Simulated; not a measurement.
# Co5Gd, r2SCAN: a self-consistent calculation at fixed positions

Program: an electronic-structure code (development build), plane waves with its own PAW datasets. The cell is a known structure type with other elements put in, then strained and with its atoms displaced. It was generated, and needn't be a real material.

## Input

Lengths are in Å, energies in eV and positions fractional. Keys for the starting density, mixing and convergence are left out.

```yaml
crystal:
  lattice:
    - [4.974339, 0.008186, -0.009997]
    - [-2.48008, 4.303227, 0.006288]
    - [-0.008043, 0.001198, 4.015946]
  atoms:
    - { symbol: Co, position: [0.337597, 0.662979, 0.016543] }
    - { symbol: Co, position: [0.671717, 0.343354, 0.994159] }
    - { symbol: Gd, position: [0.990101, 0.010397, 0.009174] }
    - { symbol: Co, position: [0.505976, 0.003613, 0.51445] }
    - { symbol: Co, position: [0.497953, 0.49834, 0.496971] }
    - { symbol: Co, position: [0.006638, 0.518116, 0.511483] }
  symmetry: { detect: false, time_reversal: true }
kpoints:
  mp_grid: { grid: [4, 4, 5], shift: [0.0, 0.5, 0.0] }
magnetization:
  spin_polarized: true
scf:
  occupations: { method: fermi_dirac }
  lower_state_search: "off"
hamiltonian:
  pseudopotentials: { kind: paw }
  xc: r2scan
basis:
  ecutwfc: 500
```

## Result

- Free energy: -35004.3917 eV per cell, -5834.0653 eV per atom (its zero depends on the PAW datasets)
- Energy extrapolated to zero smearing: -35004.3007 eV per cell
- Valence electrons: 103
- k-points at the start of the run: 40
- Spin: collinear
- Total spin moment of the cell: about 0.9 μB

Electrons near each atom are the smooth valence density's integral over a sphere (radii in Å: Co 1.39, Gd 1.40). The spheres may overlap, only waves up to 11 Å⁻¹ are summed, and the values aren't ionic charges. The spin moments are the program's own, from other spheres that don't overlap.

| Atom | Electrons | Spin moment, μB |
|---|---|---|
| Co 1 | 16.83 | 1.85 |
| Co 2 | 16.82 | 1.87 |
| Gd 3 | 15.78 | -7.26 |
| Co 4 | 16.85 | 1.92 |
| Co 5 | 16.88 | 1.90 |
| Co 6 | 16.85 | 1.91 |

Long-wave Fourier components of the smooth valence density, as the integral over the cell of the density times exp(-iG·r), in electrons:

| h k l | d, Å | Re | Im |
|---|---|---|---|
| 1 0 0 | 4.314 | -15.7 | 1.01 |
| 0 1 0 | 4.307 | -16.7 | 0.61 |
| 1 -1 0 | 4.302 | -14.8 | 1.04 |
| 0 0 1 | 4.016 | -1.34 | 0.35 |
| 1 0 -1 | 2.944 | 11.8 | 1.38 |
| 1 -1 -1 | 2.941 | 9.25 | 4.52 |
| 0 1 1 | 2.938 | 10.6 | -1.14 |
| 0 1 -1 | 2.936 | 7.86 | -1.76 |
| 1 0 1 | 2.935 | 8.77 | 1.14 |
| 1 -1 1 | 2.930 | 12.6 | -0.44 |
| 1 1 0 | 2.490 | 20.0 | 1.54 |
| 2 -1 0 | 2.487 | 19.7 | -0.35 |
| 1 -2 0 | 2.483 | 19.4 | 3.94 |
| 2 0 0 | 2.157 | 27.2 | 0.14 |

This state isn't known to be the ground state.
